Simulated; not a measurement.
# Ba5Ho2Sb4O2, a composed functional: a self-consistent calculation at fixed positions

Program: an electronic-structure code (development build), plane waves with its own PAW datasets. The cell is a known structure type with other elements put in, at an estimated volume. It was generated, and needn't be a real material.

## Input

Lengths are in Å, energies in eV and positions fractional. Keys for the starting density, mixing and convergence are left out.

```yaml
crystal:
  lattice:
    - [0.0, 4.98947, 0.0]
    - [8.731244, -2.494735, 0.0]
    - [-0.349452, 2.494735, -9.128547]
  atoms:
    - { symbol: Ba, position: [0.02659, 0.3501, 0.29692] }
    - { symbol: Ba, position: [0.97341, 0.6499, 0.70308] }
    - { symbol: Ba, position: [0.2997, 0.94944, 0.35004] }
    - { symbol: Ba, position: [0.7003, 0.05056, 0.64996] }
    - { symbol: Ba, position: [0.0, 0.0, 0.0] }
    - { symbol: Ho, position: [0.26114, 0.39981, 0.87753] }
    - { symbol: Ho, position: [0.73886, 0.60019, 0.12247] }
    - { symbol: Sb, position: [0.36548, 0.72058, 0.98962] }
    - { symbol: Sb, position: [0.63452, 0.27942, 0.01038] }
    - { symbol: Sb, position: [0.39272, 0.35212, 0.56668] }
    - { symbol: Sb, position: [0.60728, 0.64788, 0.43332] }
    - { symbol: O, position: [0.1297, 0.9462, 0.6868] }
    - { symbol: O, position: [0.8703, 0.0538, 0.3132] }
kpoints:
  mp_grid: { grid: [4, 2, 2], shift: [0.0, 0.5, 0.0] }
magnetization:
  spin_polarized: false
scf:
  occupations: { method: fermi_dirac }
  lower_state_search: "off"
hamiltonian:
  pseudopotentials: { kind: paw }
  xc: { exchange: { b88: 0.33, slater: 0.67 }, correlation: lda }
basis:
  ecutwfc: 420
```

## Result

- Free energy: -78517.5990 eV per cell, -6039.8153 eV per atom (its zero depends on the PAW datasets)
- Energy extrapolated to zero smearing: -78516.8634 eV per cell
- Valence electrons: 164
- k-points at the start of the run: 8
- Spin: not polarised

Electrons near each atom are the smooth valence density's integral over a sphere (radii in Å: Ba 1.40, Ho 1.40, Sb 1.40, O 0.95). The spheres may overlap, only waves up to 11 Å⁻¹ are summed, and the values aren't ionic charges.

| Atom | Electrons |
|---|---|
| Ba 1 | 7.40 |
| Ba 2 | 7.40 |
| Ba 3 | 7.36 |
| Ba 4 | 7.36 |
| Ba 5 | 7.39 |
| Ho 6 | 19.11 |
| Ho 7 | 19.11 |
| Sb 8 | 13.37 |
| Sb 9 | 13.37 |
| Sb 10 | 13.26 |
| Sb 11 | 13.26 |
| O 12 | 5.54 |
| O 13 | 5.54 |

Long-wave Fourier components of the smooth valence density, as its integral over the cell times exp(-iG·r), in electrons:

| h k l | d, Å | Re | Im |
|---|---|---|---|
| 0 0 1 | 9.129 | 19.6 | 0.00 |
| 0 1 0 | 8.725 | -27.8 | 0.00 |
| 0 1 -1 | 6.431 | -25.4 | 0.00 |
| 0 1 1 | 6.190 | -3.88 | 0.00 |
| 1 0 0 | 4.652 | -14.7 | 0.00 |
| 1 -1 1 | 4.652 | -14.7 | 0.00 |
| 1 0 1 | 4.628 | 28.1 | 0.00 |
| 1 -1 0 | 4.628 | 28.1 | 0.00 |
| 0 0 2 | 4.564 | 24.9 | 0.00 |
| 0 2 0 | 4.362 | 1.90 | 0.00 |
| 0 1 -2 | 4.109 | -20.5 | 0.00 |
| 0 2 -1 | 3.996 | 11.4 | 0.00 |
| 0 1 2 | 3.982 | -6.37 | 0.00 |
| 0 2 1 | 3.879 | -30.5 | 0.00 |

This state isn't known to be the ground state.
